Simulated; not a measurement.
# Pr2CuO4, r2SCAN: a self-consistent calculation at fixed positions

Program: an electronic-structure code (development build), plane waves with its own PAW datasets. The cell is strained, with displaced atoms. It was generated, and needn't be a real material.

## Input

Lengths are in Å, energies in eV and positions fractional. Keys for the starting density, mixing and convergence are left out.

```yaml
crystal:
  lattice:
    - [-0.016539, 3.993007, 0.014831]
    - [3.995377, -0.016539, -0.00439]
    - [1.996199, 1.965329, -6.165499]
  atoms:
    - { symbol: Pr, position: [0.34607, 0.351571, 0.281469] }
    - { symbol: Pr, position: [0.625632, 0.660115, 0.693994] }
    - { symbol: Cu, position: [0.001171, 0.981749, 0.005074] }
    - { symbol: O, position: [0.528451, 0.034106, 0.975691] }
    - { symbol: O, position: [0.99851, 0.482343, 0.999613] }
    - { symbol: O, position: [0.709766, 0.244882, 0.499347] }
    - { symbol: O, position: [0.250971, 0.749065, 0.507809] }
kpoints:
  mp_grid: { grid: [5, 5, 3], shift: [0.0, 0.5, 0.5] }
magnetization:
  spin_polarized: false
scf:
  occupations: { method: fermi_dirac, width: 0.0166 }
  lower_state_search: standard
hamiltonian:
  pseudopotentials: { kind: paw }
  xc: r2scan
basis:
  ecutwfc: 500
```

## Result

- Free energy: -22809.6602 eV per cell, -3258.5229 eV per atom (its zero depends on the PAW datasets)
- Energy extrapolated to zero smearing: -22809.6489 eV per cell
- Valence electrons: 69
- k-points at the start of the run: 38
- Spin: not polarised

Electrons near each atom are the smooth valence density's integral over a sphere (radii in Å: Pr 1.40, Cu 1.40, O 0.95). The spheres may overlap, only waves up to 11 Å⁻¹ are summed, and the values aren't ionic charges.

| Atom | Electrons |
|---|---|
| Pr 1 | 10.34 |
| Pr 2 | 10.41 |
| Cu 3 | 18.88 |
| O 4 | 5.65 |
| O 5 | 5.66 |
| O 6 | 5.72 |
| O 7 | 5.73 |

Long-wave Fourier components of the smooth valence density, as the integral over the cell of the density times exp(-iG·r), in electrons:

| h k l | d, Å | Re | Im |
|---|---|---|---|
| 0 0 1 | 6.171 | 12.0 | 0.16 |
| 1 0 0 | 3.807 | 5.22 | -0.15 |
| 0 1 1 | 3.803 | 5.97 | 0.04 |
| 0 1 0 | 3.799 | 7.46 | 0.47 |
| 1 0 1 | 3.791 | 9.19 | -1.67 |
| 0 0 2 | 3.085 | 23.2 | -1.49 |
| 1 0 -1 | 2.876 | 25.0 | 2.06 |
| 0 1 2 | 2.869 | 24.3 | 1.72 |
| 0 1 -1 | 2.863 | 23.7 | -1.07 |
| 1 0 2 | 2.855 | 22.1 | 0.71 |
| 1 -1 0 | 2.836 | 6.81 | -1.08 |
| 1 1 1 | 2.813 | 7.05 | 1.86 |
| 1 -1 -1 | 2.583 | 11.9 | 0.64 |
| 1 -1 1 | 2.570 | 10.4 | -2.43 |

This state isn't known to be the ground state. Spin polarisation was switched off, and a magnetic state may lie much lower.
